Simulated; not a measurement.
# F4S2Cu3, a composed functional: a self-consistent calculation at fixed positions

Program: an electronic-structure code (development build), plane waves with its own PAW datasets. The cell is a known structure type with other elements put in, at an estimated volume. It was generated, and needn't be a real material.

## Input

Lengths are in Å, energies in eV and positions fractional. Keys for the starting density, mixing and convergence are left out.

```yaml
crystal:
  lattice:
    - [0.0, 3.642228, 0.0]
    - [3.642228, 0.0, 0.0]
    - [1.821114, 1.821114, -8.921617]
  atoms:
    - { symbol: F, position: [0.9201, 0.4201, 0.1598] }
    - { symbol: F, position: [0.4201, 0.9201, 0.1598] }
    - { symbol: F, position: [0.0799, 0.5799, 0.8402] }
    - { symbol: F, position: [0.5799, 0.0799, 0.8402] }
    - { symbol: S, position: [0.1913, 0.1913, 0.6174] }
    - { symbol: S, position: [0.8087, 0.8087, 0.3826] }
    - { symbol: Cu, position: [0.0, 0.0, 0.0] }
    - { symbol: Cu, position: [0.34054, 0.34054, 0.31892] }
    - { symbol: Cu, position: [0.65946, 0.65946, 0.68108] }
kpoints:
  mp_grid: { grid: [4, 4, 1], shift: [0, 0, 0] }
magnetization:
  spin_polarized: false
scf:
  occupations: { method: fermi_dirac, width: 0.1026 }
hamiltonian:
  pseudopotentials: { kind: paw }
  xc:
    exchange: pbe
    correlation: pbe
    exx: { coeff: 0.274, omega: 0.269 }
basis:
  ecutwfc: 420
```

## Result

The hybrid ran on the mesh above. Its free energy and density were then corrected to a 5×5×2 mesh, by adding the change that a PBE run showed between the two meshes.

- Free energy: -24901.3410 eV per cell, -2766.8157 eV per atom (its zero depends on the PAW datasets)
- Valence electrons: 97
- k-points at the start of the run: 7
- Spin: not polarised

Electrons near each atom are the smooth valence density's integral over a sphere (radii in Å: F 0.96, S 1.32, Cu 1.40). The spheres may overlap, only waves up to 11 Å⁻¹ are summed, and the values aren't ionic charges.

| Atom | Electrons |
|---|---|
| F 1 | 6.68 |
| F 2 | 6.68 |
| F 3 | 6.68 |
| F 4 | 6.68 |
| S 5 | 4.87 |
| S 6 | 4.87 |
| Cu 7 | 17.86 |
| Cu 8 | 18.17 |
| Cu 9 | 18.17 |

Long-wave Fourier components of the smooth valence density, as its integral over the cell times exp(-iG·r), in electrons:

| h k l | d, Å | Re | Im |
|---|---|---|---|
| 0 0 1 | 8.922 | 9.68 | 0.00 |
| 0 0 2 | 4.461 | -14.7 | 0.00 |
| 0 1 0 | 3.569 | 0.99 | 0.00 |
| 0 1 1 | 3.569 | 0.99 | 0.00 |
| 1 0 0 | 3.569 | 0.99 | 0.00 |
| 1 0 1 | 3.569 | 0.99 | 0.00 |
| 0 1 2 | 3.106 | 39.2 | 0.00 |
| 0 1 -1 | 3.106 | 39.2 | 0.00 |
| 1 0 2 | 3.106 | 39.2 | 0.00 |
| 1 0 -1 | 3.106 | 39.2 | 0.00 |
| 0 0 3 | 2.974 | 23.4 | 0.00 |
| 1 1 1 | 2.575 | 23.9 | 0.00 |
| 1 -1 0 | 2.575 | 23.8 | 0.00 |
| 0 1 3 | 2.549 | 8.85 | 0.00 |

This state isn't known to be the ground state.
